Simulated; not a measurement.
# Cu2BO3, PBE with spin-orbit coupling: a self-consistent calculation at fixed positions

Program: an electronic-structure code (development build), plane waves with its own PAW datasets. The cell is a crystal's, with a point defect. It was generated, and needn't be a real material.

## Input

Lengths are in Å, energies in eV and positions fractional. Keys for the starting density, mixing and convergence are left out.

```yaml
crystal:
  lattice:
    - [4.547763, 2.584421, 1.032927]
    - [-4.576915, 2.628556, 1.049006]
    - [0.023646, -5.212697, 1.04026]
  atoms:
    - { symbol: Cu, position: [0.997776, 0.518768, 0.509868], spin: 1, spin_axis: [0.1646, 0.31139, 0.93592] }
    - { symbol: Cu, position: [0.505219, 0.991996, 0.498336], spin: 1, spin_axis: [0.1646, 0.31139, 0.93592] }
    - { symbol: B, position: [0.03443, 0.050583, 0.025757] }
    - { symbol: O, position: [0.852496, 0.132083, 0.98102] }
    - { symbol: O, position: [0.008, 0.875435, 0.151946] }
    - { symbol: O, position: [0.123285, 0.992456, 0.859437] }
kpoints:
  mp_grid: { grid: [6, 6, 6], shift: [0.0, 0.5, 0.0] }
magnetization:
  noncollinear: true
  spin_orbit: true
scf:
  occupations: { method: fermi_dirac }
hamiltonian:
  pseudopotentials: { kind: paw_fr }
  xc: pbe
total_charge: 1
basis:
  ecutwfc: 420
```

## Result

- Free energy: -15110.8588 eV per cell, -2518.4765 eV per atom (its zero depends on the PAW datasets)
- Energy extrapolated to zero smearing: -15110.7925 eV per cell
- Valence electrons: 58
- k-points at the start of the run: 216
- Spin: spinor wavefunctions
- Total spin moment of the cell: about (0.4, 1.6, 0.0) μB

Electrons near each atom are the smooth valence density's integral over a sphere (radii in Å: Cu 1.40, B 1.15, O 0.95). The spheres may overlap, only waves up to 11 Å⁻¹ are summed, and the values aren't ionic charges. The spin moments are the program's own, under a smooth weight round each atom that overlaps its neighbours', so an atom can show some of a neighbour's spin and they needn't add up to the total.

| Atom | Electrons | Spin moment (x, y, z), μB |
|---|---|---|
| Cu 1 | 18.22 | 0.07, 0.32, 0.00 |
| Cu 2 | 18.34 | 0.08, 0.38, 0.00 |
| B 3 | 7.24 | 0.07, 0.29, 0.00 |
| O 4 | 5.98 | 0.03, 0.14, 0.00 |
| O 5 | 5.63 | 0.12, 0.54, 0.00 |
| O 6 | 5.95 | 0.07, 0.31, 0.00 |

Long-wave Fourier components of the smooth valence density, as its integral over the cell times exp(-iG·r), in electrons:

| h k l | d, Å | Re | Im |
|---|---|---|---|
| 1 -1 0 | 4.562 | -24.7 | -3.29 |
| 0 1 -1 | 4.545 | 7.59 | -4.94 |
| 1 0 -1 | 4.507 | 8.34 | 0.64 |
| 0 1 0 | 2.908 | 11.6 | 2.04 |
| 0 0 1 | 2.899 | -17.6 | 0.98 |
| 1 0 0 | 2.898 | 11.2 | 0.68 |
| 1 -2 1 | 2.638 | -2.00 | -4.31 |
| 2 -1 -1 | 2.616 | -1.90 | 4.56 |
| 1 1 -2 | 2.606 | -28.7 | -1.57 |
| 1 -1 1 | 2.447 | 28.8 | 0.20 |
| 1 -1 -1 | 2.447 | 29.7 | 2.00 |
| 1 1 -1 | 2.440 | 30.1 | -0.98 |
| 2 -2 0 | 2.281 | 21.3 | -7.02 |
| 0 2 -2 | 2.273 | 20.8 | -8.70 |

This state isn't known to be the ground state.
